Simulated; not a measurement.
# F6CrHg, a composed functional: a self-consistent calculation at fixed positions

Program: an electronic-structure code (development build), plane waves with its own PAW datasets. The cell is strained, with displaced atoms. It was generated, and needn't be a real material.

## Input

Lengths are in Å, energies in eV and positions fractional. Keys for the starting density, mixing and convergence are left out.

```yaml
crystal:
  lattice:
    - [5.011419, -0.069273, -0.042156]
    - [-2.565702, 4.393485, 0.139406]
    - [0.000905, -2.779201, 4.498862]
  atoms:
    - { symbol: F, position: [0.263284, 0.883005, 0.802559] }
    - { symbol: F, position: [0.957439, 0.168948, 0.794959] }
    - { symbol: F, position: [0.63215, 0.555811, 0.762896] }
    - { symbol: F, position: [0.814186, 0.1456, 0.20855] }
    - { symbol: F, position: [0.107936, 0.84388, 0.231272] }
    - { symbol: F, position: [0.364977, 0.409996, 0.181156] }
    - { symbol: Cr, position: [0.972211, 0.000795, 0.975222] }
    - { symbol: Hg, position: [0.485424, 0.980386, 0.500597] }
kpoints:
  mp_grid: { grid: [5, 5, 4], shift: [0.0, 0.5, 0.0] }
magnetization:
  spin_polarized: false
scf:
  occupations: { method: gaussian, width: 0.2507 }
  lower_state_search: "off"
hamiltonian:
  pseudopotentials: { kind: paw }
  xc: { exchange: slater, correlation: vwn5 }
basis:
  ecutwfc: 420
```

## Result

- Free energy: -21606.2315 eV per cell, -2700.7789 eV per atom (its zero depends on the PAW datasets)
- Energy extrapolated to zero smearing: -21606.0774 eV per cell
- Valence electrons: 76
- k-points at the start of the run: 51
- Spin: not polarised

Electrons near each atom are the smooth valence density's integral over a sphere (radii in Å: F 0.96, Cr 1.40, Hg 1.40). The spheres may overlap, only waves up to 11 Å⁻¹ are summed, and the values aren't ionic charges.

| Atom | Electrons |
|---|---|
| F 1 | 6.72 |
| F 2 | 6.87 |
| F 3 | 6.70 |
| F 4 | 6.83 |
| F 5 | 6.71 |
| F 6 | 6.70 |
| Cr 7 | 17.16 |
| Hg 8 | 18.69 |

Long-wave Fourier components of the smooth valence density, as its integral over the cell times exp(-iG·r), in electrons:

| h k l | d, Å | Re | Im |
|---|---|---|---|
| 0 0 1 | 4.572 | 4.53 | 1.95 |
| 1 -1 0 | 4.235 | 0.20 | 2.17 |
| 1 0 0 | 4.112 | -0.19 | -2.43 |
| 0 1 -1 | 4.085 | 0.11 | -4.78 |
| 0 1 0 | 3.769 | 28.3 | -0.29 |
| 1 -1 1 | 3.632 | 26.4 | 4.80 |
| 1 0 -1 | 3.617 | 27.6 | 1.77 |
| 1 -1 -1 | 2.759 | 19.7 | 0.57 |
| 1 0 1 | 2.697 | 17.5 | 0.05 |
| 0 1 -2 | 2.625 | 19.1 | -4.66 |
| 1 -2 1 | 2.541 | 7.45 | 2.83 |
| 2 -1 0 | 2.505 | 3.53 | 8.34 |
| 1 1 -1 | 2.482 | 4.09 | 4.18 |
| 0 1 1 | 2.380 | -4.13 | -2.22 |

This state isn't known to be the ground state.
